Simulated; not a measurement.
# NaNbO3, LDA +U with spin-orbit coupling: a self-consistent calculation at fixed positions

Program: an electronic-structure code (development build), plane waves with its own PAW datasets. The cell is strained, with displaced atoms. It was generated, and needn't be a real material.

## Input

Lengths are in Å, energies in eV and positions fractional. Keys for the starting density, mixing and convergence are left out.

```yaml
crystal:
  lattice:
    - [3.963005, 0.078653, -0.000427]
    - [0.078653, 3.939881, -0.115415]
    - [-0.000427, -0.115415, 3.974033]
  atoms:
    - { symbol: Na, position: [0.947224, 0.020512, 0.952315] }
    - { symbol: Nb, position: [0.484046, 0.51245, 0.475371], spin: 1, spin_axis: [-0.00011, -0.02903, 0.99958] }
    - { symbol: O, position: [0.534792, 0.487032, 0.950903] }
    - { symbol: O, position: [0.993114, 0.52255, 0.502063] }
    - { symbol: O, position: [0.542149, 0.004037, 0.491176] }
kpoints:
  mp_grid: { grid: [5, 5, 5], shift: [0.0, 0.0, 0.5] }
magnetization:
  noncollinear: true
  spin_orbit: true
scf:
  occupations: { method: gaussian, width: 0.0126 }
hamiltonian:
  pseudopotentials: { kind: paw_fr }
  xc: lda
  hubbard:
    projectors: all-electron-ortho-atomic
    sites: [{ species: Nb, l: d, u_eff: 3.02 }]
basis:
  ecutwfc: 420
```

## Result

- Free energy: -7577.4905 eV per cell, -1515.4981 eV per atom (its zero depends on the PAW datasets)
- Energy extrapolated to zero smearing: -7577.4905 eV per cell
- Valence electrons: 40
- k-points at the start of the run: 125
- Spin: spinor wavefunctions, with every site's spin moment under 0.01 μB

Electrons near each atom are the smooth valence density's integral over a sphere (radii in Å: Na 1.40, Nb 1.40, O 0.95). The spheres may overlap, only waves up to 11 Å⁻¹ are summed, and the values aren't ionic charges.

| Atom | Electrons |
|---|---|
| Na 1 | 8.29 |
| Nb 2 | 12.01 |
| O 3 | 5.74 |
| O 4 | 5.74 |
| O 5 | 5.75 |

Eigenvalues of the Hubbard occupation matrices (spin and orbital together):

- Nb 2 4d: 0.28 0.28 0.28 0.28 0.29 0.29 0.35 0.35 0.36 0.36

Long-wave Fourier components of the smooth valence density, as the integral over the cell of the density times exp(-iG·r), in electrons:

| h k l | d, Å | Re | Im |
|---|---|---|---|
| 0 0 1 | 3.969 | -6.71 | 2.26 |
| 1 0 0 | 3.961 | -6.27 | 4.27 |
| 0 1 0 | 3.933 | -6.14 | -0.11 |
| 0 1 -1 | 2.879 | 7.70 | -3.38 |
| 1 1 0 | 2.848 | 8.34 | 2.56 |
| 1 0 1 | 2.806 | 6.71 | 3.97 |
| 1 0 -1 | 2.801 | 8.58 | 0.50 |
| 1 -1 0 | 2.737 | 7.31 | 2.92 |
| 0 1 1 | 2.716 | 8.19 | -0.86 |
| 1 1 -1 | 2.360 | 11.6 | -3.11 |
| 1 -1 1 | 2.298 | 10.4 | 2.49 |
| 1 1 1 | 2.270 | 11.0 | 1.39 |
| 1 -1 -1 | 2.210 | 10.6 | -1.51 |
| 0 0 2 | 1.984 | 16.3 | 6.12 |

This state isn't known to be the ground state.
